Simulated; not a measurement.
# O8Cr2Be2, PBE: a self-consistent calculation at fixed positions

Program: an electronic-structure code (development build), plane waves with its own PAW datasets. The cell is a known structure type with other elements put in, then strained and with its atoms displaced. It was generated, and needn't be a real material.

## Input

Lengths are in Å, energies in eV and positions fractional. Keys for the starting density, mixing and convergence are left out.

```yaml
crystal:
  lattice:
    - [4.569978, 2.888374, 0.069722]
    - [4.499392, -2.77255, 0.093797]
    - [0.074756, 0.021463, -4.403722]
  atoms:
    - { symbol: O, position: [0.149816, 0.120109, 0.214086] }
    - { symbol: O, position: [0.852396, 0.903245, 0.758248] }
    - { symbol: Cr, position: [0.275895, 0.247094, 0.482922] }
    - { symbol: Cr, position: [0.723552, 0.775566, 0.523983] }
    - { symbol: O, position: [0.375639, 0.919463, 0.715236] }
    - { symbol: O, position: [0.101693, 0.581453, 0.334214] }
    - { symbol: O, position: [0.611494, 0.103637, 0.26104] }
    - { symbol: O, position: [0.91003, 0.388141, 0.718246] }
    - { symbol: O, position: [0.417137, 0.389133, 0.768486] }
    - { symbol: O, position: [0.557853, 0.58609, 0.226738] }
    - { symbol: Be, position: [0.78499, 0.198151, 0.999777] }
    - { symbol: Be, position: [0.222108, 0.772928, 0.042143] }
kpoints:
  mp_grid: { grid: [4, 4, 4], shift: [0.0, 0.0, 0.5] }
magnetization:
  spin_polarized: false
scf:
  occupations: { method: fermi_dirac }
  lower_state_search: "off"
hamiltonian:
  pseudopotentials: { kind: paw }
  xc: pbe
basis:
  ecutwfc: 420
```

## Result

- Free energy: -11475.9860 eV per cell, -956.3322 eV per atom (its zero depends on the PAW datasets)
- Energy extrapolated to zero smearing: -11475.8535 eV per cell
- Valence electrons: 80
- k-points at the start of the run: 32
- Spin: not polarised

Electrons near each atom are the smooth valence density's integral over a sphere (radii in Å: O 0.95, Cr 1.40, Be 1.31). The spheres may overlap, only waves up to 11 Å⁻¹ are summed, and the values aren't ionic charges.

| Atom | Electrons |
|---|---|
| O 1 | 5.73 |
| O 2 | 5.83 |
| Cr 3 | 15.95 |
| Cr 4 | 15.28 |
| O 5 | 5.62 |
| O 6 | 5.70 |
| O 7 | 5.68 |
| O 8 | 5.54 |
| O 9 | 5.55 |
| O 10 | 5.49 |
| Be 11 | 2.64 |
| Be 12 | 2.13 |

Long-wave Fourier components of the smooth valence density, as its integral over the cell times exp(-iG·r), in electrons:

| h k l | d, Å | Re | Im |
|---|---|---|---|
| 1 0 0 | 4.856 | -5.84 | -1.46 |
| 0 1 0 | 4.748 | 2.18 | -2.95 |
| 1 1 0 | 4.534 | -22.2 | 2.30 |
| 0 0 1 | 4.404 | -22.6 | 0.83 |
| 1 0 1 | 3.275 | -3.49 | 2.09 |
| 1 0 -1 | 3.251 | 5.90 | -0.42 |
| 0 1 -1 | 3.243 | 2.85 | -2.65 |
| 0 1 1 | 3.215 | -2.74 | 0.08 |
| 1 1 -1 | 3.161 | 21.5 | -1.62 |
| 1 1 1 | 3.157 | 21.4 | -3.76 |
| 1 -1 0 | 2.830 | 16.0 | 2.12 |
| 2 1 0 | 2.695 | -5.21 | 0.18 |
| 1 2 0 | 2.639 | -3.90 | 0.46 |
| 2 0 0 | 2.428 | -9.48 | 0.58 |

This state isn't known to be the ground state.
